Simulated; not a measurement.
# Bi2W4, r2SCAN with spin-orbit coupling: a self-consistent calculation at fixed positions

Program: an electronic-structure code (development build), plane waves with its own PAW datasets. The cell is a known structure type with other elements put in, at an estimated volume. It was generated, and needn't be a real material.

## Input

Lengths are in Å, energies in eV and positions fractional. Keys for the starting density, mixing and convergence are left out.

```yaml
crystal:
  lattice:
    - [0.0, 3.119356, 3.119356]
    - [6.238712, 0.0, 6.238712]
    - [3.119356, 3.119356, 0.0]
  atoms:
    - { symbol: Bi, position: [0.0, 0.0, 0.0] }
    - { symbol: Bi, position: [0.0, 0.5, 0.0] }
    - { symbol: W, position: [0.25, 0.125, 0.25], spin: 1, spin_axis: [0.70711, 0.70711, 0.0] }
    - { symbol: W, position: [0.25, 0.625, 0.25], spin: 1, spin_axis: [0.70711, 0.70711, 0.0] }
    - { symbol: W, position: [0.75, 0.375, 0.75], spin: 1, spin_axis: [0.70711, 0.70711, 0.0] }
    - { symbol: W, position: [0.75, 0.875, 0.75], spin: 1, spin_axis: [0.70711, 0.70711, 0.0] }
kpoints:
  mp_grid: { grid: [5, 3, 5], shift: [0.5, 0.5, 0.5] }
magnetization:
  noncollinear: true
  spin_orbit: true
scf:
  occupations: { method: fermi_dirac }
hamiltonian:
  pseudopotentials: { kind: paw_fr }
  xc: r2scan
basis:
  ecutwfc: 500
```

## Result

- Free energy: -66233.7830 eV per cell, -11038.9638 eV per atom (its zero depends on the PAW datasets)
- Energy extrapolated to zero smearing: -66233.6610 eV per cell
- Valence electrons: 86
- k-points at the start of the run: 38
- Spin: spinor wavefunctions
- Total spin moment of the cell: about (2.4, 2.4, 0.0) μB

Electrons near each atom are the smooth valence density's integral over a sphere (radii in Å: Bi 1.40, W 1.40). The spheres may overlap, only waves up to 11 Å⁻¹ are summed, and the values aren't ionic charges. The spin moments are the program's own, under a smooth weight round each atom that overlaps its neighbours', so an atom can show some of a neighbour's spin and they needn't add up to the total.

| Atom | Electrons | Spin moment (x, y, z), μB |
|---|---|---|
| Bi 1 | 13.55 | 0.04, 0.04, 0.00 |
| Bi 2 | 13.55 | 0.04, 0.04, 0.00 |
| W 3 | 12.47 | 0.37, 0.37, 0.00 |
| W 4 | 12.47 | 0.37, 0.37, 0.00 |
| W 5 | 12.47 | 0.37, 0.37, 0.00 |
| W 6 | 12.47 | 0.37, 0.37, 0.00 |

Long-wave Fourier components of the smooth valence density, as its integral over the cell times exp(-iG·r), in electrons:

| h k l | d, Å | Re | Im |
|---|---|---|---|
| 1 2 1 | 3.602 | 18.7 | 0.00 |
| 0 0 1 | 3.602 | 18.7 | 0.00 |
| 0 2 0 | 3.602 | 18.7 | 0.00 |
| 1 0 0 | 3.602 | 18.7 | 0.00 |
| 0 2 1 | 3.119 | -14.2 | 0.00 |
| 1 0 1 | 3.119 | -14.2 | 0.00 |
| 1 2 0 | 3.119 | -14.2 | 0.00 |
| 0 2 -1 | 2.206 | 29.2 | 0.00 |
| 1 0 -1 | 2.206 | 29.2 | 0.00 |
| 1 2 2 | 2.206 | 29.2 | 0.00 |
| 1 4 1 | 2.206 | 29.2 | 0.00 |
| 1 -2 0 | 2.206 | 29.2 | 0.00 |
| 2 2 1 | 2.206 | 29.2 | 0.00 |
| 0 4 1 | 1.881 | 7.51 | 0.00 |

This state isn't known to be the ground state.
